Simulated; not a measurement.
# Ga5ClNi, B3LYP: a self-consistent calculation at fixed positions

Program: an electronic-structure code (development build), plane waves with its own PAW datasets. The cell is a crystal's, with a point defect. It was generated, and needn't be a real material.

## Input

Lengths are in Å, energies in eV and positions fractional. Keys for the starting density, mixing and convergence are left out.

```yaml
crystal:
  lattice:
    - [4.354522, 0.025047, -0.146965]
    - [0.025047, 4.131617, -0.089825]
    - [-0.235297, -0.143814, 6.634752]
  atoms:
    - { symbol: Ga, position: [0.974306, 0.506225, 0.303524] }
    - { symbol: Ga, position: [0.516928, 0.99758, 0.331082] }
    - { symbol: Ga, position: [0.973828, 0.516156, 0.719721] }
    - { symbol: Ga, position: [0.494268, 0.005954, 0.678417] }
    - { symbol: Ga, position: [0.503154, 0.497895, 0.009114] }
    - { symbol: Cl, position: [0.056629, 0.993683, 0.013439] }
    - { symbol: Ni, position: [0.006111, 0.004685, 0.515562] }
kpoints:
  mp_grid: { grid: [3, 3, 2], shift: [0, 0, 0] }
magnetization:
  spin_polarized: false
scf:
  occupations: { method: fermi_dirac, width: 0.1403 }
hamiltonian:
  pseudopotentials: { kind: paw }
  xc: b3lyp
total_charge: -1
basis:
  ecutwfc: 420
```

## Result

The hybrid ran on the mesh above. Its free energy and density were then corrected to a 4×4×3 mesh, by adding the change that a BLYP run showed between the two meshes.

- Free energy: -25876.3537 eV per cell, -3696.6220 eV per atom (its zero depends on the PAW datasets)
- Valence electrons: 91
- k-points at the start of the run: 10
- Spin: not polarised

Electrons near each atom are the smooth valence density's integral over a sphere (radii in Å: Ga 1.40, Cl 1.28, Ni 1.38). The spheres may overlap, only waves up to 11 Å⁻¹ are summed, and the values aren't ionic charges.

| Atom | Electrons |
|---|---|
| Ga 1 | 12.10 |
| Ga 2 | 12.22 |
| Ga 3 | 12.09 |
| Ga 4 | 12.26 |
| Ga 5 | 11.92 |
| Cl 6 | 6.36 |
| Ni 7 | 18.16 |

Long-wave Fourier components of the smooth valence density, as its integral over the cell times exp(-iG·r), in electrons:

| h k l | d, Å | Re | Im |
|---|---|---|---|
| 0 0 1 | 6.619 | -16.1 | 1.25 |
| 1 0 0 | 4.346 | 9.57 | 2.10 |
| 0 1 0 | 4.129 | 10.0 | 0.83 |
| 1 0 -1 | 3.753 | -17.8 | -3.72 |
| 0 1 -1 | 3.572 | -24.2 | -1.35 |
| 1 0 1 | 3.524 | -15.4 | -0.16 |
| 0 1 1 | 3.437 | -24.1 | 1.80 |
| 0 0 2 | 3.309 | 0.12 | -1.47 |
| 1 1 0 | 3.008 | -10.1 | -2.94 |
| 1 -1 0 | 2.979 | -9.62 | -5.53 |
| 1 1 -1 | 2.823 | 11.1 | 0.01 |
| 1 -1 -1 | 2.733 | 8.78 | -0.68 |
| 1 0 -2 | 2.725 | 4.09 | -3.61 |
| 1 -1 1 | 2.700 | 12.6 | -0.51 |

This state isn't known to be the ground state.
